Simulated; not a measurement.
# SrBi2O6, r2SCAN: a self-consistent calculation at fixed positions

Program: an electronic-structure code (development build), plane waves with its own PAW datasets. The cell is a crystal's, with a point defect. It was generated, and needn't be a real material.

## Input

Lengths are in Å, energies in eV and positions fractional. Keys for the starting density, mixing and convergence are left out.

```yaml
crystal:
  lattice:
    - [2.862763, 4.963365, 0.097065]
    - [-2.543354, 4.778954, 0.022213]
    - [0.072142, 0.066372, 5.244679]
  atoms:
    - { symbol: Sr, position: [0.994687, 0.04708, 0.97766] }
    - { symbol: Bi, position: [0.310248, 0.405302, 0.503814] }
    - { symbol: O, position: [0.665278, 0.668082, 0.483589] }
    - { symbol: O, position: [0.632325, 0.397538, 0.253364] }
    - { symbol: O, position: [0.969084, 0.648511, 0.297443] }
    - { symbol: Bi, position: [0.401274, 0.988597, 0.272917] }
    - { symbol: O, position: [0.964572, 0.390715, 0.731889] }
    - { symbol: O, position: [0.36706, 0.648039, 0.67524] }
    - { symbol: O, position: [0.616726, 0.983219, 0.683666] }
kpoints:
  mp_grid: { grid: [4, 4, 4], shift: [0.0, 0.5, 0.5] }
magnetization:
  spin_polarized: false
scf:
  occupations: { method: methfessel_paxton, width: 0.0367 }
  lower_state_search: "off"
hamiltonian:
  pseudopotentials: { kind: paw }
  xc: r2scan
total_charge: -1
basis:
  ecutwfc: 500
```

## Result

- Free energy: -31761.2582 eV per cell, -3529.0287 eV per atom (its zero depends on the PAW datasets)
- Energy extrapolated to zero smearing: -31761.2581 eV per cell
- Valence electrons: 77
- k-points at the start of the run: 32
- Spin: not polarised

Electrons near each atom are the smooth valence density's integral over a sphere (radii in Å: Sr 1.40, Bi 1.40, O 0.95). The spheres may overlap, only waves up to 11 Å⁻¹ are summed, and the values aren't ionic charges.

| Atom | Electrons |
|---|---|
| Sr 1 | 8.31 |
| Bi 2 | 13.84 |
| O 3 | 5.46 |
| O 4 | 5.59 |
| O 5 | 5.61 |
| Bi 6 | 13.35 |
| O 7 | 5.60 |
| O 8 | 5.84 |
| O 9 | 5.53 |

Long-wave Fourier components of the smooth valence density, as its integral over the cell times exp(-iG·r), in electrons:

| h k l | d, Å | Re | Im |
|---|---|---|---|
| 0 0 1 | 5.242 | -18.4 | -6.05 |
| 1 1 0 | 4.862 | -7.95 | -1.73 |
| 1 0 0 | 4.857 | -9.51 | -6.26 |
| 0 1 0 | 4.591 | -3.73 | -0.41 |
| 1 0 1 | 3.627 | 12.5 | 11.1 |
| 1 1 1 | 3.607 | 9.20 | -2.79 |
| 1 1 -1 | 3.524 | 13.4 | -11.2 |
| 1 0 -1 | 3.501 | 14.2 | -0.35 |
| 0 1 -1 | 3.473 | 13.0 | 0.21 |
| 0 1 1 | 3.434 | 15.3 | -6.56 |
| 2 1 0 | 2.864 | 7.38 | 0.01 |
| 1 2 0 | 2.700 | -2.59 | -7.69 |
| 1 -1 0 | 2.698 | -1.02 | 2.66 |
| 0 0 2 | 2.621 | -8.78 | -1.24 |

This state isn't known to be the ground state.
